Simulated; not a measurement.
# SrSe, PBE with spin-orbit coupling: a self-consistent calculation at fixed positions

Program: an electronic-structure code (development build), plane waves with its own PAW datasets. The cell matches entry 9008729 of the Crystallography Open Database, at 0.989 times its volume per atom.

## Input

Lengths are in Å, energies in eV and positions fractional. Keys for the starting density, mixing and convergence are left out.

```yaml
crystal:
  lattice:
    - [0.0, 3.103194, 3.103194]
    - [3.103194, 0.0, 3.103194]
    - [3.103194, 3.103194, 0.0]
  atoms:
    - { symbol: Sr, position: [0.0, 0.0, 0.0] }
    - { symbol: Se, position: [0.5, 0.5, 0.5] }
kpoints:
  mp_grid: { grid: [5, 5, 5], shift: [0.0, 0.0, 0.0] }
magnetization:
  noncollinear: true
  spin_orbit: true
scf:
  occupations: { method: gaussian, width: 0.0335 }
hamiltonian:
  pseudopotentials: { kind: paw_fr }
  xc: pbe
basis:
  ecutwfc: 420
```

## Result

- Free energy: -9018.2024 eV per cell, -4509.1012 eV per atom (its zero depends on the PAW datasets)
- Energy extrapolated to zero smearing: -9018.2024 eV per cell
- Valence electrons: 26
- k-points at the start of the run: 10
- Spin: spinor wavefunctions, with every site's spin moment under 0.01 μB

Electrons near each atom are the smooth valence density's integral over a sphere (radii in Å: Sr 1.40, Se 1.40). The spheres may overlap, only waves up to 11 Å⁻¹ are summed, and the values aren't ionic charges.

| Atom | Electrons |
|---|---|
| Sr 1 | 8.05 |
| Se 2 | 15.14 |

Long-wave Fourier components of the smooth valence density, as its integral over the cell times exp(-iG·r), in electrons:

| h k l | d, Å | Re | Im |
|---|---|---|---|
| 0 0 1 | 3.583 | -6.61 | 0.00 |
| 0 1 0 | 3.583 | -6.61 | 0.00 |
| 1 0 0 | 3.583 | -6.61 | 0.00 |
| 1 1 1 | 3.583 | -6.61 | 0.00 |
| 0 1 1 | 3.103 | 16.0 | 0.00 |
| 1 0 1 | 3.103 | 16.0 | 0.00 |
| 1 1 0 | 3.103 | 16.0 | 0.00 |
| 0 1 -1 | 2.194 | 11.3 | 0.00 |
| 1 0 -1 | 2.194 | 11.3 | 0.00 |
| 1 1 2 | 2.194 | 11.3 | 0.00 |
| 1 2 1 | 2.194 | 11.3 | 0.00 |
| 1 -1 0 | 2.194 | 11.3 | 0.00 |
| 2 1 1 | 2.194 | 11.3 | 0.00 |
| 0 1 2 | 1.871 | -5.23 | 0.00 |

This state isn't known to be the ground state.
